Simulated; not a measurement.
# MoKCs2F6, r2SCAN: a self-consistent calculation at fixed positions

Program: an electronic-structure code (development build), plane waves with its own PAW datasets. The cell is a known structure type with other elements put in, at an estimated volume. It was generated, and needn't be a real material.

## Input

Lengths are in Å, energies in eV and positions fractional. Keys for the starting density, mixing and convergence are left out.

```yaml
crystal:
  lattice:
    - [0.0, 4.417507, 4.417507]
    - [4.417507, 0.0, 4.417507]
    - [4.417507, 4.417507, 0.0]
  atoms:
    - { symbol: Mo, position: [0.0, 0.0, 0.0] }
    - { symbol: K, position: [0.5, 0.5, 0.5] }
    - { symbol: Cs, position: [0.25, 0.25, 0.25] }
    - { symbol: Cs, position: [0.75, 0.75, 0.75] }
    - { symbol: F, position: [0.773, 0.227, 0.227] }
    - { symbol: F, position: [0.227, 0.773, 0.227] }
    - { symbol: F, position: [0.227, 0.773, 0.773] }
    - { symbol: F, position: [0.773, 0.227, 0.773] }
    - { symbol: F, position: [0.227, 0.227, 0.773] }
    - { symbol: F, position: [0.773, 0.773, 0.227] }
kpoints:
  mp_grid: { grid: [4, 4, 4], shift: [0.0, 0.0, 0.0] }
magnetization:
  spin_polarized: false
scf:
  occupations: { method: fermi_dirac }
  lower_state_search: "off"
hamiltonian:
  pseudopotentials: { kind: paw }
  xc: r2scan
basis:
  ecutwfc: 500
```

## Result

- Free energy: -22750.2163 eV per cell, -2275.0216 eV per atom (its zero depends on the PAW datasets)
- Energy extrapolated to zero smearing: -22750.0158 eV per cell
- Valence electrons: 83
- k-points at the start of the run: 8
- Spin: not polarised

Electrons near each atom are the smooth valence density's integral over a sphere (radii in Å: Mo 1.40, K 1.40, Cs 1.40, F 0.96). The spheres may overlap, only waves up to 11 Å⁻¹ are summed, and the values aren't ionic charges.

| Atom | Electrons |
|---|---|
| Mo 1 | 13.09 |
| K 2 | 8.01 |
| Cs 3 | 6.71 |
| Cs 4 | 6.71 |
| F 5 | 6.77 |
| F 6 | 6.77 |
| F 7 | 6.77 |
| F 8 | 6.77 |
| F 9 | 6.77 |
| F 10 | 6.77 |

Long-wave Fourier components of the smooth valence density, as its integral over the cell times exp(-iG·r), in electrons:

| h k l | d, Å | Re | Im |
|---|---|---|---|
| 0 0 1 | 5.101 | 9.50 | 0.00 |
| 0 1 0 | 5.101 | 9.50 | 0.00 |
| 1 0 0 | 5.101 | 9.50 | 0.00 |
| 1 1 1 | 5.101 | 9.50 | 0.00 |
| 0 1 1 | 4.418 | 19.7 | 0.00 |
| 1 0 1 | 4.418 | 19.7 | 0.00 |
| 1 1 0 | 4.418 | 19.7 | 0.00 |
| 0 1 -1 | 3.124 | 9.32 | 0.00 |
| 1 0 -1 | 3.124 | 9.32 | 0.00 |
| 1 1 2 | 3.124 | 9.32 | 0.00 |
| 1 2 1 | 3.124 | 9.32 | 0.00 |
| 1 -1 0 | 3.124 | 9.32 | 0.00 |
| 2 1 1 | 3.124 | 9.32 | 0.00 |
| 1 1 -1 | 2.664 | 0.88 | 0.00 |

This state isn't known to be the ground state.
